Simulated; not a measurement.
# RuNaO2, PBE with spin-orbit coupling: a self-consistent calculation at fixed positions

Program: an electronic-structure code (development build), plane waves with its own PAW datasets. The cell matches entry 4343904 of the Crystallography Open Database, at 1.049 times its volume per atom.

## Input

Lengths are in Å, energies in eV and positions fractional. Keys for the starting density, mixing and convergence are left out.

```yaml
crystal:
  lattice:
    - [1.533396, 2.655919, 0.0]
    - [-1.533396, 2.655919, 0.0]
    - [0.0, -1.770609, 5.58577]
  atoms:
    - { symbol: Ru, position: [0.5, 0.5, 0.5], spin: 2, spin_axis: [0.0, -0.30217, 0.95325] }
    - { symbol: Na, position: [0.0, 0.0, 0.0] }
    - { symbol: O, position: [0.235, 0.235, 0.705] }
    - { symbol: O, position: [0.765, 0.765, 0.295] }
kpoints:
  mp_grid: { grid: [7, 7, 3], shift: [0.5, 0.5, 0.5] }
magnetization:
  noncollinear: true
  spin_orbit: true
scf:
  occupations: { method: fermi_dirac, width: 0.0113 }
hamiltonian:
  pseudopotentials: { kind: paw_fr }
  xc: pbe
basis:
  ecutwfc: 420
```

## Result

- Free energy: -8500.9041 eV per cell, -2125.2260 eV per atom (its zero depends on the PAW datasets)
- Energy extrapolated to zero smearing: -8500.9036 eV per cell
- Valence electrons: 37
- k-points at the start of the run: 44
- Spin: spinor wavefunctions
- Total spin moment of the cell: about (0.0, -0.2, 1.0) μB

Electrons near each atom are the smooth valence density's integral over a sphere (radii in Å: Ru 1.40, Na 1.40, O 0.95). The spheres may overlap, only waves up to 11 Å⁻¹ are summed, and the values aren't ionic charges. The spin moments are the program's own, under a smooth weight round each atom that overlaps its neighbours', so an atom can show some of a neighbour's spin and they needn't add up to the total.

| Atom | Electrons | Spin moment (x, y, z), μB |
|---|---|---|
| Ru 1 | 15.29 | 0.00, -0.13, 0.75 |
| Na 2 | 8.42 | 0.00, 0.00, 0.00 |
| O 3 | 5.67 | 0.00, -0.02, 0.13 |
| O 4 | 5.67 | 0.00, -0.02, 0.13 |

Long-wave Fourier components of the smooth valence density, as its integral over the cell times exp(-iG·r), in electrons:

| h k l | d, Å | Re | Im |
|---|---|---|---|
| 0 0 1 | 5.586 | -8.64 | 0.00 |
| 0 0 2 | 2.793 | 8.14 | 0.00 |
| 0 1 0 | 2.623 | -1.38 | 0.00 |
| 1 0 0 | 2.623 | -1.38 | 0.00 |
| 1 1 -1 | 2.623 | -1.37 | 0.00 |
| 1 1 0 | 2.532 | 6.55 | 0.00 |
| 0 1 -1 | 2.532 | 6.55 | 0.00 |
| 1 0 -1 | 2.532 | 6.55 | 0.00 |
| 0 1 1 | 2.243 | 19.1 | 0.00 |
| 1 0 1 | 2.243 | 19.1 | 0.00 |
| 1 1 -2 | 2.243 | 19.1 | 0.00 |
| 1 1 1 | 2.082 | 2.05 | 0.00 |
| 0 1 -2 | 2.082 | 2.06 | 0.00 |
| 1 0 -2 | 2.082 | 2.06 | 0.00 |

This state isn't known to be the ground state.
